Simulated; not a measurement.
# O4Li2Ti2, r2SCAN: a self-consistent calculation at fixed positions

Program: an electronic-structure code (development build), plane waves with its own PAW datasets. The cell is a known structure type with other elements put in, at an estimated volume. It was generated, and needn't be a real material. It carries a charge of +1 e.

## Input

Lengths are in Å, energies in eV and positions fractional. Keys for the starting density, mixing and convergence are left out.

```yaml
crystal:
  lattice:
    - [2.70058393, 0.0, 0.0]
    - [0.0, 5.98681373, 0.0]
    - [0.0, 0.0, 4.51986527]
  atoms:
    - { symbol: O, position: [0.25, 0.172, 0.75] }
    - { symbol: O, position: [0.75, 0.828, 0.25] }
    - { symbol: Li, position: [0.25, 0.133, 0.25] }
    - { symbol: Li, position: [0.75, 0.867, 0.75] }
    - { symbol: O, position: [0.25, 0.582, 0.75] }
    - { symbol: O, position: [0.75, 0.418, 0.25] }
    - { symbol: Ti, position: [0.25, 0.6265, 0.25] }
    - { symbol: Ti, position: [0.75, 0.3735, 0.75] }
kpoints:
  mp_grid: { grid: [7, 3, 4], shift: [0.0, 0.0, 0.0] }
magnetization:
  spin_polarized: true
scf:
  occupations: { method: cold, width: 0.0514 }
hamiltonian:
  pseudopotentials: { kind: paw }
  xc: r2scan
total_charge: 1
basis:
  ecutwfc: 500
```

## Result

- Free energy: -7714.4160 eV per cell, -964.3020 eV per atom (its zero depends on the PAW datasets)
- Energy extrapolated to zero smearing: -7714.4157 eV per cell
- Valence electrons: 53
- k-points at the start of the run: 24
- Spin: collinear
- Total spin moment of the cell: about 0.9 μB

Electrons near each atom are the smooth valence density's integral over a sphere (radii in Å: O 0.95, Li 1.40, Ti 1.40). The spheres may overlap, only waves up to 11 Å⁻¹ are summed, and the values aren't ionic charges. The spin moments are the program's own, from other spheres that don't overlap.

| Atom | Electrons | Spin moment, μB |
|---|---|---|
| O 1 | 5.83 | -0.01 |
| O 2 | 5.83 | -0.01 |
| Li 3 | 2.88 | 0.00 |
| Li 4 | 2.88 | 0.00 |
| O 5 | 5.88 | 0.01 |
| O 6 | 5.88 | 0.01 |
| Ti 7 | 12.66 | 0.28 |
| Ti 8 | 12.66 | 0.28 |

Long-wave Fourier components of the smooth valence density, as the integral over the cell of the density times exp(-iG·r), in electrons:

| h k l | d, Å | Re | Im |
|---|---|---|---|
| 0 1 0 | 5.987 | -15.4 | 0.00 |
| 0 1 1 | 3.607 | 12.6 | 0.00 |
| 0 1 -1 | 3.607 | -12.6 | 0.00 |
| 0 2 0 | 2.993 | -1.05 | 0.00 |
| 0 2 1 | 2.496 | -2.37 | 0.00 |
| 0 2 -1 | 2.496 | 2.37 | 0.00 |
| 1 1 0 | 2.462 | 3.07 | 0.00 |
| 1 -1 0 | 2.462 | -3.07 | 0.00 |
| 1 0 1 | 2.318 | -0.07 | 0.00 |
| 1 0 -1 | 2.318 | 0.07 | 0.00 |
| 0 0 2 | 2.260 | -28.9 | 0.00 |
| 1 1 1 | 2.162 | 2.56 | 0.00 |
| 1 1 -1 | 2.162 | -2.56 | 0.00 |
| 1 -1 1 | 2.162 | 2.56 | 0.00 |

This state isn't known to be the ground state.
